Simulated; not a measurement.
# BaGe2O8Zr, PBE: a self-consistent calculation at fixed positions

Program: an electronic-structure code (development build), plane waves with its own PAW datasets. The cell is a known structure type with other elements put in, at an estimated volume. It was generated, and needn't be a real material.

## Input

Lengths are in Å, energies in eV and positions fractional. Keys for the starting density, mixing and convergence are left out.

```yaml
crystal:
  lattice:
    - [5.241343, 0.0, 0.0]
    - [-2.620671, 4.539136, 0.0]
    - [0.0, 0.0, 7.856737]
  atoms:
    - { symbol: Ba, position: [0.0, 0.0, 0.0] }
    - { symbol: Ge, position: [0.3333, 0.6667, 0.732] }
    - { symbol: Ge, position: [0.6667, 0.3333, 0.268] }
    - { symbol: O, position: [0.3333, 0.6667, 0.9298] }
    - { symbol: O, position: [0.6667, 0.3333, 0.0702] }
    - { symbol: Zr, position: [0.0, 0.0, 0.5] }
    - { symbol: O, position: [0.1745, 0.349, 0.6655] }
    - { symbol: O, position: [0.651, 0.8255, 0.6655] }
    - { symbol: O, position: [0.1745, 0.8255, 0.6655] }
    - { symbol: O, position: [0.349, 0.1745, 0.3345] }
    - { symbol: O, position: [0.8255, 0.651, 0.3345] }
    - { symbol: O, position: [0.8255, 0.1745, 0.3345] }
kpoints:
  mp_grid: { grid: [4, 4, 3], shift: [0.0, 0.0, 0.5] }
magnetization:
  spin_polarized: false
scf:
  occupations: { method: fermi_dirac }
  lower_state_search: "off"
hamiltonian:
  pseudopotentials: { kind: paw }
  xc: pbe
basis:
  ecutwfc: 420
```

## Result

- Free energy: -23257.8340 eV per cell, -1938.1528 eV per atom (its zero depends on the PAW datasets)
- Energy extrapolated to zero smearing: -23257.6515 eV per cell
- Valence electrons: 98
- k-points at the start of the run: 17
- Spin: not polarised

Electrons near each atom are the smooth valence density's integral over a sphere (radii in Å: Ba 1.40, Ge 1.40, O 0.95, Zr 1.40). The spheres may overlap, only waves up to 11 Å⁻¹ are summed, and the values aren't ionic charges.

| Atom | Electrons |
|---|---|
| Ba 1 | 7.32 |
| Ge 2 | 18.63 |
| Ge 3 | 18.63 |
| O 4 | 5.83 |
| O 5 | 5.83 |
| Zr 6 | 10.54 |
| O 7 | 5.99 |
| O 8 | 5.99 |
| O 9 | 5.99 |
| O 10 | 5.99 |
| O 11 | 5.99 |
| O 12 | 5.99 |

Long-wave Fourier components of the smooth valence density, as its integral over the cell times exp(-iG·r), in electrons:

| h k l | d, Å | Re | Im |
|---|---|---|---|
| 0 0 1 | 7.857 | -12.3 | 0.00 |
| 1 0 0 | 4.539 | 0.95 | 0.00 |
| 0 1 0 | 4.539 | 0.95 | 0.00 |
| 1 -1 0 | 4.539 | 0.94 | 0.00 |
| 1 0 1 | 3.930 | 23.3 | 0.00 |
| 1 0 -1 | 3.930 | -38.6 | 0.00 |
| 0 1 1 | 3.930 | -38.6 | 0.00 |
| 0 1 -1 | 3.930 | 23.3 | 0.00 |
| 1 -1 1 | 3.930 | -38.6 | 0.00 |
| 1 -1 -1 | 3.930 | 23.3 | 0.00 |
| 0 0 2 | 3.928 | -17.0 | 0.00 |
| 0 1 2 | 2.970 | 19.2 | 0.00 |
| 0 1 -2 | 2.970 | 8.70 | 0.00 |
| 1 0 2 | 2.970 | 8.70 | 0.00 |

This state isn't known to be the ground state.
